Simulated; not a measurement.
# Sb4Cl4Hg6, r2SCAN: a self-consistent calculation at fixed positions

Program: an electronic-structure code (development build), plane waves with its own PAW datasets. The cell is a known structure type with other elements put in, at an estimated volume, with no exact symmetry. It was generated, and needn't be a real material.

## Input

Lengths are in Å, energies in eV and positions fractional. Keys for the starting density, mixing and convergence are left out.

```yaml
crystal:
  lattice:
    - [-4.54230917, 4.09514623, 4.55788551]
    - [4.57327244, -4.38354988, 4.87725244]
    - [4.64108497, 4.48232568, -4.84629016]
  atoms:
    - { symbol: Sb, position: [0.56196, 0.538636, 0.548156] }
    - { symbol: Sb, position: [0.508811, 0.990867, 0.97505] }
    - { symbol: Sb, position: [0.949661, 0.486274, 0.996177] }
    - { symbol: Sb, position: [0.997934, 0.972427, 0.504822] }
    - { symbol: Cl, position: [0.063226, 0.021993, 0.043719] }
    - { symbol: Cl, position: [0.500185, 0.982329, 0.433177] }
    - { symbol: Cl, position: [0.454317, 0.523931, 0.017704] }
    - { symbol: Cl, position: [0.991062, 0.476599, 0.486997] }
    - { symbol: Hg, position: [0.273533, 0.561771, 0.293868] }
    - { symbol: Hg, position: [0.760116, 0.976783, 0.19914] }
    - { symbol: Hg, position: [0.28775, 0.249619, 0.53848] }
    - { symbol: Hg, position: [0.157234, 0.719844, 0.920402] }
    - { symbol: Hg, position: [0.525334, 0.269323, 0.258909] }
    - { symbol: Hg, position: [0.933299, 0.179576, 0.723478] }
kpoints:
  mp_grid: { grid: [3, 3, 3], shift: [0.5, 0.0, 0.5] }
magnetization:
  spin_polarized: false
scf:
  occupations: { method: fermi_dirac }
  lower_state_search: "off"
hamiltonian:
  pseudopotentials: { kind: paw }
  xc: r2scan
basis:
  ecutwfc: 500
```

## Result

- Free energy: -113291.9705 eV per cell, -8092.2836 eV per atom (its zero depends on the PAW datasets)
- Energy extrapolated to zero smearing: -113291.8209 eV per cell
- Valence electrons: 208
- k-points at the start of the run: 14
- Spin: not polarised

Electrons near each atom are the smooth valence density's integral over a sphere (radii in Å: Sb 1.40, Cl 1.28, Hg 1.40). The spheres may overlap, only waves up to 11 Å⁻¹ are summed, and the values aren't ionic charges.

| Atom | Electrons |
|---|---|
| Sb 1 | 13.40 |
| Sb 2 | 13.78 |
| Sb 3 | 13.36 |
| Sb 4 | 13.58 |
| Cl 5 | 6.21 |
| Cl 6 | 6.22 |
| Cl 7 | 6.17 |
| Cl 8 | 6.19 |
| Hg 9 | 18.88 |
| Hg 10 | 19.21 |
| Hg 11 | 18.71 |
| Hg 12 | 18.68 |
| Hg 13 | 18.84 |
| Hg 14 | 18.89 |

Long-wave Fourier components of the smooth valence density, as its integral over the cell times exp(-iG·r), in electrons:

| h k l | d, Å | Re | Im |
|---|---|---|---|
| 0 1 0 | 6.612 | 3.47 | -20.0 |
| 1 0 -1 | 6.561 | 4.70 | -26.7 |
| 0 1 -1 | 6.549 | 3.28 | 27.5 |
| 0 0 1 | 6.344 | -4.15 | -20.0 |
| 1 -1 0 | 6.203 | -0.46 | 20.2 |
| 1 0 0 | 6.143 | 2.85 | -15.7 |
| 1 1 -1 | 4.710 | -52.0 | 3.39 |
| 1 -1 -1 | 4.606 | -53.8 | -1.23 |
| 1 -1 1 | 4.282 | -47.6 | -0.24 |
| 1 1 -2 | 3.861 | -15.7 | -29.6 |
| 0 2 -1 | 3.848 | -4.43 | 27.9 |
| 1 0 -2 | 3.789 | -14.9 | -20.9 |
| 1 -2 0 | 3.747 | 15.9 | 33.8 |
| 0 1 1 | 3.723 | 5.97 | 27.0 |

This state isn't known to be the ground state.
